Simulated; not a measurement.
# SrAs2Ru4, PBE: a self-consistent calculation at fixed positions

Program: an electronic-structure code (development build), plane waves with its own PAW datasets. The cell is a known structure type with other elements put in, then strained and with its atoms displaced. It was generated, and needn't be a real material.

## Input

Lengths are in Å, energies in eV and positions fractional. Keys for the starting density, mixing and convergence are left out.

```yaml
crystal:
  lattice:
    - [2.115087, 3.721114, 0.016382]
    - [-2.090697, 3.707033, 0.029894]
    - [-0.033262, -2.426356, 7.886986]
  atoms:
    - { symbol: Sr, position: [0.060226, 0.99864, 0.011358] }
    - { symbol: As, position: [0.229898, 0.250198, 0.751076] }
    - { symbol: As, position: [0.698785, 0.785491, 0.236537] }
    - { symbol: Ru, position: [0.122161, 0.152186, 0.433623] }
    - { symbol: Ru, position: [0.87456, 0.876435, 0.559635] }
    - { symbol: Ru, position: [0.467303, 0.408703, 0.317643] }
    - { symbol: Ru, position: [0.600955, 0.549835, 0.682439] }
kpoints:
  mp_grid: { grid: [5, 5, 3], shift: [0.5, 0.5, 0.0] }
magnetization:
  spin_polarized: false
scf:
  occupations: { method: fermi_dirac }
  lower_state_search: "off"
hamiltonian:
  pseudopotentials: { kind: paw }
  xc: pbe
basis:
  ecutwfc: 420
```

## Result

- Free energy: -36770.7223 eV per cell, -5252.9603 eV per atom (its zero depends on the PAW datasets)
- Energy extrapolated to zero smearing: -36770.5593 eV per cell
- Valence electrons: 104
- k-points at the start of the run: 38
- Spin: not polarised

Electrons near each atom are the smooth valence density's integral over a sphere (radii in Å: Sr 1.40, As 1.40, Ru 1.40). The spheres may overlap, only waves up to 11 Å⁻¹ are summed, and the values aren't ionic charges.

| Atom | Electrons |
|---|---|
| Sr 1 | 8.16 |
| As 2 | 14.47 |
| As 3 | 14.49 |
| Ru 4 | 15.39 |
| Ru 5 | 15.34 |
| Ru 6 | 15.39 |
| Ru 7 | 15.35 |

Long-wave Fourier components of the smooth valence density, as its integral over the cell times exp(-iG·r), in electrons:

| h k l | d, Å | Re | Im |
|---|---|---|---|
| 0 0 1 | 7.902 | -29.5 | -1.15 |
| 0 0 2 | 3.951 | -16.2 | -1.98 |
| 1 1 -1 | 3.662 | -7.36 | -1.00 |
| 1 0 0 | 3.627 | -0.96 | 1.99 |
| 0 1 0 | 3.613 | 2.46 | -4.19 |
| 1 1 0 | 3.557 | -4.14 | -5.59 |
| 1 0 -1 | 3.505 | -8.85 | -9.12 |
| 0 1 -1 | 3.476 | -6.06 | 6.62 |
| 1 1 -2 | 3.129 | 12.9 | 1.22 |
| 0 1 1 | 3.124 | 7.13 | -0.64 |
| 1 0 1 | 3.121 | 5.53 | 2.61 |
| 1 1 1 | 2.942 | 5.47 | -2.38 |
| 1 0 -2 | 2.901 | 9.93 | -2.26 |
| 0 1 -2 | 2.876 | 3.92 | 2.32 |

This state isn't known to be the ground state.
